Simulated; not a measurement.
# SiH3, r2SCAN: a self-consistent calculation at fixed positions

Program: an electronic-structure code (development build), plane waves with its own PAW datasets. The system is an isolated atom, molecule or cluster in a periodic box.

## Input

Lengths are in Å, energies in eV and positions fractional. Keys for the starting density, mixing and convergence are left out.

```yaml
crystal:
  lattice:
    - [8.701078, 0.0, 0.0]
    - [0.0, 9.650702, 0.0]
    - [0.0, 0.0, 9.76676]
  atoms:
    - { symbol: Si, position: [0.546878418, 0.517255256, 0.508223235], spin: 1.0 }
    - { symbol: H, position: [0.560214194, 0.383828618, 0.567845282] }
    - { symbol: H, position: [0.499571925, 0.616171382, 0.603088266] }
    - { symbol: H, position: [0.439785806, 0.511169592, 0.396911734] }
kpoints:
  mp_grid: { grid: [1, 1, 1], shift: [0.0, 0.0, 0.0] }
magnetization:
  spin_polarized: true
scf:
  occupations: { method: fermi_dirac, width: 0.041 }
hamiltonian:
  pseudopotentials: { kind: paw }
  xc: r2scan
basis:
  ecutwfc: 500
```

## Result

- Free energy: -685.0300 eV per cell, -171.2575 eV per atom (its zero depends on the PAW datasets)
- Energy extrapolated to zero smearing: -685.0300 eV per cell
- Valence electrons: 7
- k-points at the start of the run: 1
- Spin: collinear
- Total spin moment of the cell: about 1.0 μB

Electrons near each atom are the smooth valence density's integral over a sphere (radii in Å: Si 1.40, H 0.66). The spheres may overlap, only waves up to 11 Å⁻¹ are summed, and the values aren't ionic charges. The spin moments are the program's own, from other spheres that don't overlap.

| Atom | Electrons | Spin moment, μB |
|---|---|---|
| Si 1 | 3.87 | 0.05 |
| H 2 | 0.76 | 0.01 |
| H 3 | 0.78 | 0.01 |
| H 4 | 0.75 | 0.00 |

Long-wave Fourier components of the smooth valence density, as its integral over the cell times exp(-iG·r), in electrons:

| h k l | d, Å | Re | Im |
|---|---|---|---|
| 0 0 1 | 9.767 | -5.94 | 0.58 |
| 0 1 0 | 9.651 | -5.89 | 0.45 |
| 1 0 0 | 8.701 | -5.99 | 0.97 |
| 0 1 1 | 6.865 | 4.92 | -0.60 |
| 0 1 -1 | 6.865 | 5.10 | -0.02 |
| 1 0 1 | 6.497 | 4.68 | -1.46 |
| 1 0 -1 | 6.497 | 5.46 | -0.34 |
| 1 1 0 | 6.462 | 5.20 | -1.17 |
| 1 -1 0 | 6.462 | 4.88 | -0.35 |
| 1 1 1 | 5.389 | -3.96 | 1.37 |
| 1 1 -1 | 5.389 | -4.85 | 0.62 |
| 1 -1 1 | 5.389 | -3.91 | 0.64 |
| 1 -1 -1 | 5.389 | -4.35 | 0.23 |
| 0 0 2 | 4.883 | 3.46 | -0.92 |

This state isn't known to be the ground state.
